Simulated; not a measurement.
# Sb2Au2Na4, PBE: a self-consistent calculation at fixed positions

Program: an electronic-structure code (development build), plane waves with its own PAW datasets. The cell matches entry 7209394 of the Crystallography Open Database, at 1.003 times its volume per atom.

## Input

Lengths are in Å, energies in eV and positions fractional. Keys for the starting density, mixing and convergence are left out.

```yaml
crystal:
  lattice:
    - [4.64392, 3.784602, 0.0]
    - [4.64392, -3.784602, 0.0]
    - [0.0, 0.0, -5.846564]
  atoms:
    - { symbol: Sb, position: [0.2076, 0.7924, 0.75] }
    - { symbol: Sb, position: [0.7924, 0.2076, 0.25] }
    - { symbol: Au, position: [0.5, 0.5, 0.0] }
    - { symbol: Au, position: [0.5, 0.5, 0.5] }
    - { symbol: Na, position: [0.6614, 0.9836, 0.75] }
    - { symbol: Na, position: [0.3386, 0.0164, 0.25] }
    - { symbol: Na, position: [0.9836, 0.6614, 0.25] }
    - { symbol: Na, position: [0.0164, 0.3386, 0.75] }
kpoints:
  mp_grid: { grid: [3, 3, 3], shift: [0.0, 0.0, 0.5] }
magnetization:
  spin_polarized: false
scf:
  occupations: { method: fermi_dirac }
  lower_state_search: "off"
hamiltonian:
  pseudopotentials: { kind: paw }
  xc: pbe
basis:
  ecutwfc: 420
```

## Result

- Free energy: -45217.0699 eV per cell, -5652.1337 eV per atom (its zero depends on the PAW datasets)
- Energy extrapolated to zero smearing: -45217.0689 eV per cell
- Valence electrons: 104
- k-points at the start of the run: 8
- Spin: not polarised

Electrons near each atom are the smooth valence density's integral over a sphere (radii in Å: Sb 1.40, Au 1.40, Na 1.40). The spheres may overlap, only waves up to 11 Å⁻¹ are summed, and the values aren't ionic charges.

| Atom | Electrons |
|---|---|
| Sb 1 | 13.23 |
| Sb 2 | 13.23 |
| Au 3 | 17.88 |
| Au 4 | 17.88 |
| Na 5 | 8.24 |
| Na 6 | 8.24 |
| Na 7 | 8.24 |
| Na 8 | 8.24 |

Long-wave Fourier components of the smooth valence density, as its integral over the cell times exp(-iG·r), in electrons:

| h k l | d, Å | Re | Im |
|---|---|---|---|
| 0 1 0 | 5.867 | -19.0 | 0.00 |
| 1 0 0 | 5.867 | -19.0 | 0.00 |
| 1 1 0 | 4.644 | 35.6 | 0.00 |
| 0 1 1 | 4.141 | -10.4 | 0.00 |
| 0 1 -1 | 4.141 | 10.4 | 0.00 |
| 1 0 1 | 4.141 | 10.4 | 0.00 |
| 1 0 -1 | 4.141 | -10.4 | 0.00 |
| 1 -1 0 | 3.785 | -3.13 | 0.00 |
| 1 -1 1 | 3.177 | -14.8 | 0.00 |
| 1 -1 -1 | 3.177 | 14.8 | 0.00 |
| 0 2 0 | 2.934 | 15.1 | 0.00 |
| 2 0 0 | 2.934 | 15.1 | 0.00 |
| 0 0 2 | 2.923 | -20.8 | 0.00 |
| 1 2 0 | 2.865 | -31.5 | 0.00 |

This state isn't known to be the ground state.
